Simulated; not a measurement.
# Sn3Sr2Cu2, a composed functional: a self-consistent calculation at fixed positions

Program: an electronic-structure code (development build), plane waves with its own PAW datasets. The cell is a crystal's, with a point defect. It was generated, and needn't be a real material.

## Input

Lengths are in Å, energies in eV and positions fractional. Keys for the starting density, mixing and convergence are left out.

```yaml
crystal:
  lattice:
    - [4.51611, -0.000588, -0.009097]
    - [2.259313, -9.603535, 0.065982]
    - [0.008998, 0.032614, -4.481112]
  atoms:
    - { symbol: Sn, position: [0.025357, 0.92778, 0.757005] }
    - { symbol: Sr, position: [0.352194, 0.20729, 0.760896] }
    - { symbol: Sr, position: [0.602734, 0.772503, 0.267334] }
    - { symbol: Sn, position: [0.770922, 0.511522, 0.743298] }
    - { symbol: Sn, position: [0.240195, 0.505833, 0.229108] }
    - { symbol: Cu, position: [0.165734, 0.645085, 0.708951] }
    - { symbol: Cu, position: [0.852624, 0.345292, 0.26835] }
kpoints:
  mp_grid: { grid: [4, 2, 4], shift: [0.5, 0.5, 0.5] }
magnetization:
  spin_polarized: false
scf:
  occupations: { method: fermi_dirac }
  lower_state_search: "off"
hamiltonian:
  pseudopotentials: { kind: paw }
  xc: { exchange: b88, correlation: pbe }
basis:
  ecutwfc: 420
```

## Result

- Free energy: -38516.8703 eV per cell, -5502.4100 eV per atom (its zero depends on the PAW datasets)
- Energy extrapolated to zero smearing: -38516.8057 eV per cell
- Valence electrons: 100
- k-points at the start of the run: 16
- Spin: not polarised

Electrons near each atom are the smooth valence density's integral over a sphere (radii in Å: Sn 1.40, Sr 1.40, Cu 1.40). The spheres may overlap, only waves up to 11 Å⁻¹ are summed, and the values aren't ionic charges.

| Atom | Electrons |
|---|---|
| Sn 1 | 12.19 |
| Sr 2 | 8.00 |
| Sr 3 | 8.06 |
| Sn 4 | 12.41 |
| Sn 5 | 12.39 |
| Cu 6 | 18.71 |
| Cu 7 | 18.41 |

Long-wave Fourier components of the smooth valence density, as its integral over the cell times exp(-iG·r), in electrons:

| h k l | d, Å | Re | Im |
|---|---|---|---|
| 0 1 0 | 9.602 | -32.4 | 6.81 |
| 0 2 0 | 4.801 | 5.59 | 4.11 |
| 0 0 1 | 4.481 | -5.06 | 10.4 |
| 1 1 0 | 4.396 | 8.64 | 0.68 |
| 1 0 0 | 4.396 | 21.8 | -4.07 |
| 0 1 -1 | 4.083 | 21.8 | -12.0 |
| 0 1 1 | 4.038 | -15.5 | 6.73 |
| 1 2 0 | 3.691 | -16.9 | 7.09 |
| 1 -1 0 | 3.690 | -18.9 | -2.15 |
| 0 2 -1 | 3.300 | -23.1 | -5.67 |
| 0 2 1 | 3.252 | 28.7 | 9.74 |
| 0 3 0 | 3.201 | 7.85 | 12.5 |
| 1 0 1 | 3.149 | 13.1 | 8.02 |
| 1 1 1 | 3.139 | -19.7 | 6.21 |

This state isn't known to be the ground state.
